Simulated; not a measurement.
# Mn2Cl6Cs2, PBEsol: a self-consistent calculation at fixed positions

Program: an electronic-structure code (development build), plane waves with its own PAW datasets. The cell is a slab in vacuum. It was generated, and needn't be a real material.

## Input

Lengths are in Å, energies in eV and positions fractional. Keys for the starting density, mixing and convergence are left out.

```yaml
crystal:
  lattice:
    - [7.249547, 0.0, 0.0]
    - [3.662454, -6.349193, 0.0]
    - [0.0, 0.0, 21.68898958]
  atoms:
    - { symbol: Mn, position: [0.001225, 0.998801, 0.39190392] }
    - { symbol: Mn, position: [0.993659, 0.005174, 0.53679817] }
    - { symbol: Cl, position: [0.153104, 0.16155, 0.46107186] }
    - { symbol: Cl, position: [0.291809, 0.859727, 0.60468976] }
    - { symbol: Cl, position: [0.154114, 0.693935, 0.46568063] }
    - { symbol: Cl, position: [0.833614, 0.859368, 0.60809608] }
    - { symbol: Cl, position: [0.688548, 0.150641, 0.46416191] }
    - { symbol: Cl, position: [0.837025, 0.318559, 0.60562041] }
    - { symbol: Cs, position: [0.328723, 0.343512, 0.6077748] }
    - { symbol: Cs, position: [0.658652, 0.676219, 0.46578397] }
kpoints:
  mp_grid: { grid: [3, 3, 1], shift: [0.0, 0.0, 0.0] }
magnetization:
  spin_polarized: false
scf:
  occupations: { method: fermi_dirac }
  lower_state_search: "off"
hamiltonian:
  pseudopotentials: { kind: paw }
  xc: pbesol
efield:
  axis: 3
  dipole_correction: true
basis:
  ecutwfc: 420
```

## Result

- Free energy: -25279.6066 eV per cell, -2527.9607 eV per atom (its zero depends on the PAW datasets)
- Energy extrapolated to zero smearing: -25279.2153 eV per cell
- Valence electrons: 90
- k-points at the start of the run: 5
- Spin: not polarised

Electrons near each atom are the smooth valence density's integral over a sphere (radii in Å: Mn 1.40, Cl 1.28, Cs 1.40). The spheres may overlap, only waves up to 11 Å⁻¹ are summed, and the values aren't ionic charges.

| Atom | Electrons |
|---|---|
| Mn 1 | 13.96 |
| Mn 2 | 14.15 |
| Cl 3 | 6.15 |
| Cl 4 | 6.14 |
| Cl 5 | 6.16 |
| Cl 6 | 6.12 |
| Cl 7 | 6.16 |
| Cl 8 | 6.12 |
| Cs 9 | 6.67 |
| Cs 10 | 6.67 |

Long-wave Fourier components of the smooth valence density, as its integral over the cell times exp(-iG·r), in electrons:

| h k l | d, Å | Re | Im |
|---|---|---|---|
| 0 0 1 | 21.689 | -78.0 | 5.99 |
| 0 0 2 | 10.845 | 47.9 | -7.68 |
| 0 0 3 | 7.230 | -13.7 | 3.87 |
| 0 1 0 | 6.349 | 30.2 | -0.41 |
| 1 1 0 | 6.312 | 29.6 | 0.41 |
| 1 0 0 | 6.280 | 29.4 | 0.46 |
| 0 1 1 | 6.093 | -25.0 | -4.79 |
| 0 1 -1 | 6.093 | -27.5 | 4.89 |
| 1 1 1 | 6.060 | -27.1 | -4.50 |
| 1 1 -1 | 6.060 | -24.4 | 4.46 |
| 1 0 1 | 6.032 | -24.9 | -5.30 |
| 1 0 -1 | 6.032 | -26.1 | 3.96 |
| 0 1 2 | 5.479 | 14.4 | 7.15 |
| 0 1 -2 | 5.479 | 18.1 | -5.63 |

This state isn't known to be the ground state.
